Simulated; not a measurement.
# Mo4Li4S8, PBE: a self-consistent calculation at fixed positions

Program: an electronic-structure code (development build), plane waves with its own PAW datasets. The cell is a slab in vacuum. It was generated, and needn't be a real material.

## Input

Lengths are in Å, energies in eV and positions fractional. Keys for the starting density, mixing and convergence are left out.

```yaml
crystal:
  lattice:
    - [6.700472, 0.0, 0.0]
    - [2.775036, 5.692767, 0.0]
    - [0.0, 0.0, 21.75961468]
  atoms:
    - { symbol: Mo, position: [0.519164, 0.234805, 0.39480063] }
    - { symbol: Mo, position: [0.502745, 0.778016, 0.39161132] }
    - { symbol: Li, position: [0.061439, 0.711782, 0.54456659] }
    - { symbol: Li, position: [0.014903, 0.265078, 0.5295723] }
    - { symbol: Mo, position: [0.928001, 0.806043, 0.39070387] }
    - { symbol: Mo, position: [0.087421, 0.198041, 0.39063192] }
    - { symbol: S, position: [0.117161, 0.432359, 0.46597266] }
    - { symbol: S, position: [0.917336, 0.567967, 0.60660975] }
    - { symbol: S, position: [0.66543, 0.901736, 0.48088766] }
    - { symbol: S, position: [0.380669, 0.094173, 0.60274866] }
    - { symbol: S, position: [0.144388, 0.880708, 0.46949382] }
    - { symbol: S, position: [0.89763, 0.105067, 0.60030088] }
    - { symbol: S, position: [0.705786, 0.395659, 0.46667234] }
    - { symbol: S, position: [0.340341, 0.596884, 0.60936808] }
    - { symbol: Li, position: [0.579297, 0.207631, 0.54093089] }
    - { symbol: Li, position: [0.485149, 0.793282, 0.53585253] }
kpoints:
  mp_grid: { grid: [3, 3, 1], shift: [0.5, 0.0, 0.0] }
magnetization:
  spin_polarized: false
scf:
  occupations: { method: cold, width: 0.0227 }
  lower_state_search: "off"
hamiltonian:
  pseudopotentials: { kind: paw }
  xc: pbe
efield:
  axis: 3
  dipole_correction: true
basis:
  ecutwfc: 420
```

## Result

- Free energy: -27852.5318 eV per cell, -1740.7832 eV per atom (its zero depends on the PAW datasets)
- Energy extrapolated to zero smearing: -27852.5312 eV per cell
- Valence electrons: 116
- k-points at the start of the run: 5
- Spin: not polarised

Electrons near each atom are the smooth valence density's integral over a sphere (radii in Å: Mo 1.40, Li 1.40, S 1.32). The spheres may overlap, only waves up to 11 Å⁻¹ are summed, and the values aren't ionic charges.

| Atom | Electrons |
|---|---|
| Mo 1 | 12.26 |
| Mo 2 | 12.28 |
| Li 3 | 3.78 |
| Li 4 | 3.73 |
| Mo 5 | 12.38 |
| Mo 6 | 12.43 |
| S 7 | 5.45 |
| S 8 | 4.97 |
| S 9 | 5.42 |
| S 10 | 4.99 |
| S 11 | 5.39 |
| S 12 | 5.01 |
| S 13 | 5.31 |
| S 14 | 4.95 |
| Li 15 | 3.39 |
| Li 16 | 3.41 |

Long-wave Fourier components of the smooth valence density, as the integral over the cell of the density times exp(-iG·r), in electrons:

| h k l | d, Å | Re | Im |
|---|---|---|---|
| 0 0 1 | 21.760 | -96.3 | -21.7 |
| 0 0 2 | 10.880 | 47.8 | 32.9 |
| 0 0 3 | 7.253 | 4.88 | -29.3 |
| 1 0 0 | 6.023 | 1.99 | 0.10 |
| 1 0 1 | 5.805 | -0.11 | 1.36 |
| 1 0 -1 | 5.805 | -3.80 | -2.38 |
| 0 1 0 | 5.693 | 10.2 | -0.12 |
| 1 1 0 | 5.516 | -6.21 | 0.84 |
| 0 1 1 | 5.507 | -7.85 | -6.54 |
| 0 1 -1 | 5.507 | -8.24 | 6.85 |
| 0 0 4 | 5.440 | -38.3 | 14.5 |
| 1 1 1 | 5.347 | 4.13 | 2.53 |
| 1 1 -1 | 5.347 | 5.63 | -3.86 |
| 1 0 2 | 5.269 | -0.89 | -1.40 |

This state isn't known to be the ground state.
